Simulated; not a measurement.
# Sb2Mo, r2SCAN0: a self-consistent calculation at fixed positions

Program: an electronic-structure code (development build), plane waves with its own PAW datasets. The cell is a known structure type with other elements put in, at an estimated volume. It was generated, and needn't be a real material.

## Input

Lengths are in Å, energies in eV and positions fractional. Keys for the starting density, mixing and convergence are left out.

```yaml
crystal:
  lattice:
    - [4.164707, 0.0, 0.0]
    - [-2.082353, 3.606742, 0.0]
    - [0.0, 0.0, 4.397412]
  atoms:
    - { symbol: Sb, position: [0.3333, 0.6667, 0.5] }
    - { symbol: Sb, position: [0.6666, 0.3333, 0.5] }
    - { symbol: Mo, position: [0.0, 0.0, 0.0] }
kpoints:
  mp_grid: { grid: [3, 3, 3], shift: [0, 0, 0] }
magnetization:
  spin_polarized: false
scf:
  occupations: { method: gaussian, width: 0.1459 }
hamiltonian:
  pseudopotentials: { kind: paw }
  xc: r2scan0
basis:
  ecutwfc: 500
```

## Result

The hybrid ran on the mesh above. Its free energy and density were then corrected to a 5×5×4 mesh, by adding the change that an r2SCAN run showed between the two meshes.

- Free energy: -17955.1221 eV per cell, -5985.0407 eV per atom (its zero depends on the PAW datasets)
- Valence electrons: 44
- k-points at the start of the run: 8
- Spin: not polarised

Electrons near each atom are the smooth valence density's integral over a sphere (radii in Å: Sb 1.40, Mo 1.40). The spheres may overlap, only waves up to 11 Å⁻¹ are summed, and the values aren't ionic charges.

| Atom | Electrons |
|---|---|
| Sb 1 | 13.70 |
| Sb 2 | 13.70 |
| Mo 3 | 12.31 |

Long-wave Fourier components of the smooth valence density, as its integral over the cell times exp(-iG·r), in electrons:

| h k l | d, Å | Re | Im |
|---|---|---|---|
| 0 0 1 | 4.397 | -12.3 | 0.00 |
| 1 0 0 | 3.607 | -1.03 | 0.00 |
| 1 -1 0 | 3.607 | -1.03 | 0.00 |
| 0 1 0 | 3.607 | -1.04 | 0.00 |
| 1 0 1 | 2.789 | 15.4 | 0.00 |
| 1 0 -1 | 2.789 | 15.4 | 0.00 |
| 1 -1 1 | 2.789 | 15.4 | 0.00 |
| 1 -1 -1 | 2.789 | 15.4 | 0.00 |
| 0 1 1 | 2.789 | 15.4 | 0.00 |
| 0 1 -1 | 2.789 | 15.4 | 0.00 |
| 0 0 2 | 2.199 | 18.2 | 0.00 |
| 2 -1 0 | 2.082 | 17.1 | 0.01 |
| 1 1 0 | 2.082 | 17.1 | 0.00 |
| 1 -2 0 | 2.082 | 17.1 | 0.00 |

A later search on this cell and these settings reached a state 14 meV per atom lower, so the state above isn't the ground state.
